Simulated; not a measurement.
# Si2Zr2O8, r2SCAN: a self-consistent calculation at fixed positions

Program: an electronic-structure code (development build), plane waves with its own PAW datasets. The cell is a slab in vacuum. It was generated, and needn't be a real material.

## Input

Lengths are in Å, energies in eV and positions fractional. Keys for the starting density, mixing and convergence are left out.

```yaml
crystal:
  lattice:
    - [5.670128, 0.0, 0.0]
    - [-1.681448, 5.376009, 0.0]
    - [0.0, 0.0, 14.294635]
  atoms:
    - { symbol: Si, position: [0.441595, 0.014348, 0.202784] }
    - { symbol: Si, position: [0.029825, 0.405633, 0.115879] }
    - { symbol: Zr, position: [0.680508, 0.813837, 0.028128] }
    - { symbol: Zr, position: [0.857733, 0.645154, 0.264163] }
    - { symbol: O, position: [0.9844, 0.184862, 0.057657] }
    - { symbol: O, position: [0.668074, 0.882504, 0.208925] }
    - { symbol: O, position: [0.334346, 0.50556, 0.059868] }
    - { symbol: O, position: [0.459554, 0.038049, 0.094392] }
    - { symbol: O, position: [0.584353, 0.277669, 0.251221] }
    - { symbol: O, position: [0.117111, 0.437924, 0.240371] }
    - { symbol: O, position: [0.190952, 0.930162, 0.24516] }
    - { symbol: O, position: [0.91117, 0.610692, 0.111831] }
kpoints:
  mp_grid: { grid: [4, 4, 1], shift: [0.5, 0.0, 0.0] }
magnetization:
  spin_polarized: false
scf:
  occupations: { method: fermi_dirac }
  lower_state_search: "off"
hamiltonian:
  pseudopotentials: { kind: paw }
  xc: r2scan
basis:
  ecutwfc: 500
```

## Result

- Free energy: -14222.7756 eV per cell, -1185.2313 eV per atom (its zero depends on the PAW datasets)
- Energy extrapolated to zero smearing: -14222.7676 eV per cell
- Valence electrons: 80
- k-points at the start of the run: 8
- Spin: not polarised

Electrons near each atom are the smooth valence density's integral over a sphere (radii in Å: Si 1.40, Zr 1.40, O 0.95). The spheres may overlap, only waves up to 11 Å⁻¹ are summed, and the values aren't ionic charges.

| Atom | Electrons |
|---|---|
| Si 1 | 8.16 |
| Si 2 | 7.40 |
| Zr 3 | 9.62 |
| Zr 4 | 9.97 |
| O 5 | 5.93 |
| O 6 | 5.82 |
| O 7 | 5.62 |
| O 8 | 5.84 |
| O 9 | 5.82 |
| O 10 | 5.66 |
| O 11 | 5.96 |
| O 12 | 5.96 |

Long-wave Fourier components of the smooth valence density, as its integral over the cell times exp(-iG·r), in electrons:

| h k l | d, Å | Re | Im |
|---|---|---|---|
| 0 0 1 | 14.295 | 36.8 | -54.9 |
| 0 0 2 | 7.147 | -13.5 | -29.6 |
| 1 0 0 | 5.412 | 2.47 | 9.19 |
| 0 1 0 | 5.376 | -0.74 | 8.92 |
| 1 0 1 | 5.061 | 3.46 | 0.61 |
| 1 0 -1 | 5.061 | -6.83 | 8.14 |
| 0 1 1 | 5.032 | 7.25 | 5.91 |
| 0 1 -1 | 5.032 | -3.29 | 2.37 |
| 0 0 3 | 4.765 | 2.54 | 3.88 |
| 1 -1 0 | 4.554 | -1.64 | 0.65 |
| 1 -1 1 | 4.339 | -5.71 | 17.2 |
| 1 -1 -1 | 4.339 | 10.6 | 6.48 |
| 1 0 2 | 4.314 | -3.27 | 0.23 |
| 1 0 -2 | 4.314 | -5.94 | -0.76 |

This state isn't known to be the ground state.
